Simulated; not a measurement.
# F6MoNa, PBEsol +U: a self-consistent calculation at fixed positions

Program: an electronic-structure code (development build), plane waves with its own PAW datasets. The cell is strained, with displaced atoms. It was generated, and needn't be a real material.

## Input

Lengths are in Å, energies in eV and positions fractional. Keys for the starting density, mixing and convergence are left out.

```yaml
crystal:
  lattice:
    - [0.0903, 4.142949, 4.212562]
    - [4.252097, 0.095387, 4.207475]
    - [4.401524, 4.287289, -0.05404]
  atoms:
    - { symbol: F, position: [0.79054, 0.194778, 0.231929] }
    - { symbol: F, position: [0.178697, 0.748304, 0.252337] }
    - { symbol: F, position: [0.26312, 0.760202, 0.802455] }
    - { symbol: F, position: [0.770345, 0.207038, 0.80239] }
    - { symbol: F, position: [0.200683, 0.222987, 0.766192] }
    - { symbol: F, position: [0.798888, 0.797524, 0.209657] }
    - { symbol: Mo, position: [0.976726, 0.002693, 0.022796] }
    - { symbol: Na, position: [0.474855, 0.485266, 0.52389] }
kpoints:
  mp_grid: { grid: [4, 4, 4], shift: [0.5, 0.5, 0.5] }
magnetization:
  spin_polarized: true
scf:
  occupations: { method: fermi_dirac, width: 0.0465 }
hamiltonian:
  pseudopotentials: { kind: paw }
  xc: pbesol
  hubbard: { projectors: atomic, sites: [{ species: Mo, l: d, u_eff: 0.72 }] }
basis:
  ecutwfc: 420
```

## Result

- Free energy: -11177.1190 eV per cell, -1397.1399 eV per atom (its zero depends on the PAW datasets)
- Energy extrapolated to zero smearing: -11177.1029 eV per cell
- Valence electrons: 65
- k-points at the start of the run: 32
- Spin: collinear
- Total spin moment of the cell: about 1.0 μB

Electrons near each atom are the smooth valence density's integral over a sphere (radii in Å: F 0.96, Mo 1.40, Na 1.40). The spheres may overlap, only waves up to 11 Å⁻¹ are summed, and the values aren't ionic charges. The spin moments are the program's own, from other spheres that don't overlap.

| Atom | Electrons | Spin moment, μB |
|---|---|---|
| F 1 | 6.84 | 0.05 |
| F 2 | 6.79 | 0.03 |
| F 3 | 6.70 | 0.03 |
| F 4 | 6.80 | 0.05 |
| F 5 | 6.74 | 0.00 |
| F 6 | 6.94 | 0.01 |
| Mo 7 | 15.37 | 0.36 |
| Na 8 | 8.22 | 0.00 |

Eigenvalues of the Hubbard occupation matrices (spin up; spin down):

- Mo 7 4d: 0.51 0.54 0.57 0.59 0.91; 0.44 0.47 0.49 0.56 0.58

Long-wave Fourier components of the smooth valence density, as the integral over the cell of the density times exp(-iG·r), in electrons:

| h k l | d, Å | Re | Im |
|---|---|---|---|
| 0 0 1 | 5.015 | 9.97 | -0.61 |
| 1 1 1 | 4.931 | 15.8 | -0.95 |
| 1 0 0 | 4.791 | 11.3 | 0.44 |
| 0 1 0 | 4.785 | 9.93 | -0.45 |
| 0 1 1 | 4.276 | 30.5 | -2.58 |
| 1 1 0 | 4.237 | 30.4 | 7.08 |
| 1 0 1 | 4.162 | 29.8 | -2.21 |
| 1 1 2 | 3.071 | 6.09 | 2.14 |
| 1 0 -1 | 3.030 | 3.74 | 9.12 |
| 1 2 1 | 2.990 | 6.06 | 4.32 |
| 0 1 -1 | 2.986 | 4.63 | 3.42 |
| 2 1 1 | 2.953 | 6.67 | -3.16 |
| 1 -1 0 | 2.902 | 4.70 | 5.28 |
| 0 1 2 | 2.624 | -3.01 | -0.49 |

This state isn't known to be the ground state.
